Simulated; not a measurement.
# Cs2Ru6Se4, PBEsol: a self-consistent calculation at fixed positions

Program: an electronic-structure code (development build), plane waves with its own PAW datasets. The cell is a known structure type with other elements put in, at an estimated volume. It was generated, and needn't be a real material.

## Input

Lengths are in Å, energies in eV and positions fractional. Keys for the starting density, mixing and convergence are left out.

```yaml
crystal:
  lattice:
    - [0.0, 4.267159, 0.0]
    - [8.043321, -2.13358, 0.0]
    - [3.360496, 0.0, -8.069101]
  atoms:
    - { symbol: Cs, position: [0.1369, 0.2738, 0.9542] }
    - { symbol: Cs, position: [0.8631, 0.7262, 0.0458] }
    - { symbol: Ru, position: [0.5903, 0.1806, 0.3615] }
    - { symbol: Ru, position: [0.4097, 0.8194, 0.6385] }
    - { symbol: Se, position: [0.522, 0.044, 0.7704] }
    - { symbol: Se, position: [0.478, 0.956, 0.2296] }
    - { symbol: Ru, position: [0.0566, 0.1132, 0.6005] }
    - { symbol: Ru, position: [0.9434, 0.8868, 0.3995] }
    - { symbol: Se, position: [0.1945, 0.389, 0.3152] }
    - { symbol: Se, position: [0.8055, 0.611, 0.6848] }
    - { symbol: Ru, position: [0.6891, 0.3782, 0.5585] }
    - { symbol: Ru, position: [0.3109, 0.6218, 0.4415] }
kpoints:
  mp_grid: { grid: [5, 3, 3], shift: [0.5, 0.0, 0.5] }
magnetization:
  spin_polarized: false
scf:
  occupations: { method: gaussian, width: 0.2162 }
  lower_state_search: "off"
hamiltonian:
  pseudopotentials: { kind: paw }
  xc: pbesol
basis:
  ecutwfc: 420
```

## Result

- Free energy: -67766.2674 eV per cell, -5647.1890 eV per atom (its zero depends on the PAW datasets)
- Energy extrapolated to zero smearing: -67766.0986 eV per cell
- Valence electrons: 178
- k-points at the start of the run: 23
- Spin: not polarised

Electrons near each atom are the smooth valence density's integral over a sphere (radii in Å: Cs 1.40, Ru 1.40, Se 1.40). The spheres may overlap, only waves up to 11 Å⁻¹ are summed, and the values aren't ionic charges.

| Atom | Electrons |
|---|---|
| Cs 1 | 6.70 |
| Cs 2 | 6.70 |
| Ru 3 | 14.99 |
| Ru 4 | 14.99 |
| Se 5 | 15.18 |
| Se 6 | 15.18 |
| Ru 7 | 14.98 |
| Ru 8 | 14.98 |
| Se 9 | 15.06 |
| Se 10 | 15.06 |
| Ru 11 | 14.96 |
| Ru 12 | 14.96 |

Long-wave Fourier components of the smooth valence density, as its integral over the cell times exp(-iG·r), in electrons:

| h k l | d, Å | Re | Im |
|---|---|---|---|
| 0 0 1 | 8.069 | -64.4 | 0.00 |
| 0 1 0 | 7.425 | 17.1 | 0.00 |
| 0 1 1 | 6.957 | -2.52 | 0.00 |
| 0 1 -1 | 4.646 | 11.5 | 0.00 |
| 0 1 2 | 4.307 | -6.46 | 0.00 |
| 1 0 0 | 4.101 | -17.0 | 0.00 |
| 1 -1 0 | 4.101 | -17.0 | 0.00 |
| 0 0 2 | 4.035 | -13.2 | 0.00 |
| 0 2 1 | 4.008 | 24.9 | 0.00 |
| 1 -1 -1 | 3.824 | -14.1 | 0.00 |
| 1 0 1 | 3.824 | -14.1 | 0.00 |
| 0 2 0 | 3.713 | 6.56 | 0.00 |
| 1 0 -1 | 3.509 | 17.4 | 0.00 |
| 1 -1 1 | 3.509 | 17.3 | 0.00 |

This state isn't known to be the ground state.
